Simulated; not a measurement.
# ScH2, PBE: a self-consistent calculation at fixed positions

Program: an electronic-structure code (development build), plane waves with its own PAW datasets. The cell is strained, with displaced atoms. It was generated, and needn't be a real material.

## Input

Lengths are in Å, energies in eV and positions fractional. Keys for the starting density, mixing and convergence are left out.

```yaml
crystal:
  lattice:
    - [-0.025757, 2.35582, 2.37795]
    - [2.422384, -0.081077, 2.43327]
    - [2.389449, 2.378206, -0.048142]
  atoms:
    - { symbol: Sc, position: [0.907456, 0.974998, 0.098813] }
    - { symbol: H, position: [0.192227, 0.278307, 0.33383] }
    - { symbol: H, position: [0.792807, 0.744738, 0.690407] }
kpoints:
  mp_grid: { grid: [6, 6, 6], shift: [0.0, 0.5, 0.0] }
magnetization:
  spin_polarized: false
scf:
  occupations: { method: fermi_dirac, width: 0.0517 }
  lower_state_search: "off"
hamiltonian:
  pseudopotentials: { kind: paw }
  xc: pbe
basis:
  ecutwfc: 420
```

## Result

- Free energy: -2168.8895 eV per cell, -722.9632 eV per atom (its zero depends on the PAW datasets)
- Energy extrapolated to zero smearing: -2168.8867 eV per cell
- Valence electrons: 13
- k-points at the start of the run: 108
- Spin: not polarised

Electrons near each atom are the smooth valence density's integral over a sphere (radii in Å: Sc 1.40, H 0.66). The spheres may overlap, only waves up to 11 Å⁻¹ are summed, and the values aren't ionic charges.

| Atom | Electrons |
|---|---|
| Sc 1 | 9.71 |
| H 2 | 0.70 |
| H 3 | 0.73 |

Long-wave Fourier components of the smooth valence density, as its integral over the cell times exp(-iG·r), in electrons:

| h k l | d, Å | Re | Im |
|---|---|---|---|
| 0 1 0 | 2.858 | 5.82 | 0.97 |
| 0 0 1 | 2.806 | 4.19 | -3.37 |
| 1 0 0 | 2.772 | 5.33 | 3.26 |
| 1 1 1 | 2.733 | 6.08 | 0.64 |
| 1 1 0 | 2.428 | 2.63 | 3.57 |
| 0 1 1 | 2.418 | 3.57 | -2.17 |
| 1 0 1 | 2.405 | 3.92 | -0.18 |
| 0 1 -1 | 1.746 | 3.10 | 2.29 |
| 1 -1 0 | 1.726 | 3.68 | 1.43 |
| 1 2 1 | 1.715 | 3.82 | 0.76 |
| 1 0 -1 | 1.712 | 1.72 | 3.03 |
| 1 1 2 | 1.685 | 3.28 | -1.56 |
| 2 1 1 | 1.673 | 3.07 | 1.95 |
| 1 2 0 | 1.484 | 1.41 | 1.82 |

This state isn't known to be the ground state.
